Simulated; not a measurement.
# MgFeBr4, r2SCANh: a self-consistent calculation at fixed positions

Program: an electronic-structure code (development build), plane waves with its own PAW datasets. The cell is a crystal's, with a point defect. It was generated, and needn't be a real material.

## Input

Lengths are in Å, energies in eV and positions fractional. Keys for the starting density, mixing and convergence are left out.

```yaml
crystal:
  lattice:
    - [5.762887, 3.181188, 0.00108]
    - [-1.977561, 3.279219, -0.0084]
    - [0.007789, -0.01144, 6.303575]
  atoms:
    - { symbol: Mg, position: [0.988481, 0.961789, 0.01342] }
    - { symbol: Fe, position: [0.47561, 0.570159, 0.05072], spin: 4.0 }
    - { symbol: Br, position: [0.181209, 0.534427, 0.225622] }
    - { symbol: Br, position: [0.67888, 0.931025, 0.241861] }
    - { symbol: Br, position: [0.353789, 0.932771, 0.77517] }
    - { symbol: Br, position: [0.856833, 0.54119, 0.751001] }
kpoints:
  mp_grid: { grid: [2, 3, 2], shift: [0, 0, 0] }
magnetization:
  spin_polarized: true
scf:
  occupations: { method: cold, width: 0.1257 }
hamiltonian:
  pseudopotentials: { kind: paw }
  xc: r2scanh
basis:
  ecutwfc: 500
```

## Result

The hybrid ran on the mesh above. Its free energy and density were then corrected to a 3×5×3 mesh, by adding the change that an r2SCAN run showed between the two meshes.

- Free energy: -17588.2938 eV per cell, -2931.3823 eV per atom (its zero depends on the PAW datasets)
- Valence electrons: 54
- k-points at the start of the run: 8
- Spin: collinear
- Total spin moment of the cell: about 4.0 μB

Electrons near each atom are the smooth valence density's integral over a sphere (radii in Å: Mg 1.40, Fe 1.40, Br 1.40). The spheres may overlap, only waves up to 11 Å⁻¹ are summed, and the values aren't ionic charges. The spin moments are the program's own, from other spheres that don't overlap.

| Atom | Electrons | Spin moment, μB |
|---|---|---|
| Mg 1 | 9.01 | 0.00 |
| Fe 2 | 15.46 | 3.35 |
| Br 3 | 6.32 | 0.04 |
| Br 4 | 6.28 | 0.07 |
| Br 5 | 6.17 | 0.09 |
| Br 6 | 6.15 | 0.02 |

Long-wave Fourier components of the smooth valence density, as its integral over the cell times exp(-iG·r), in electrons:

| h k l | d, Å | Re | Im |
|---|---|---|---|
| 1 0 0 | 6.578 | -5.47 | -1.67 |
| 0 0 1 | 6.303 | 24.7 | -5.08 |
| 1 0 1 | 4.552 | -5.33 | 1.32 |
| 1 0 -1 | 4.551 | -4.08 | -6.06 |
| 0 1 0 | 3.826 | -4.44 | 12.7 |
| 1 -1 0 | 3.364 | 10.5 | 6.87 |
| 2 0 0 | 3.289 | 12.5 | 5.99 |
| 0 1 -1 | 3.277 | -4.61 | 4.36 |
| 0 1 1 | 3.265 | -1.30 | 9.76 |
| 1 1 0 | 3.254 | 11.5 | -0.94 |
| 0 0 2 | 3.152 | 4.25 | -8.42 |
| 1 -1 1 | 2.973 | 25.9 | -0.30 |
| 1 -1 -1 | 2.963 | 4.09 | 10.5 |
| 2 0 1 | 2.916 | 8.14 | 2.53 |

This state isn't known to be the ground state.
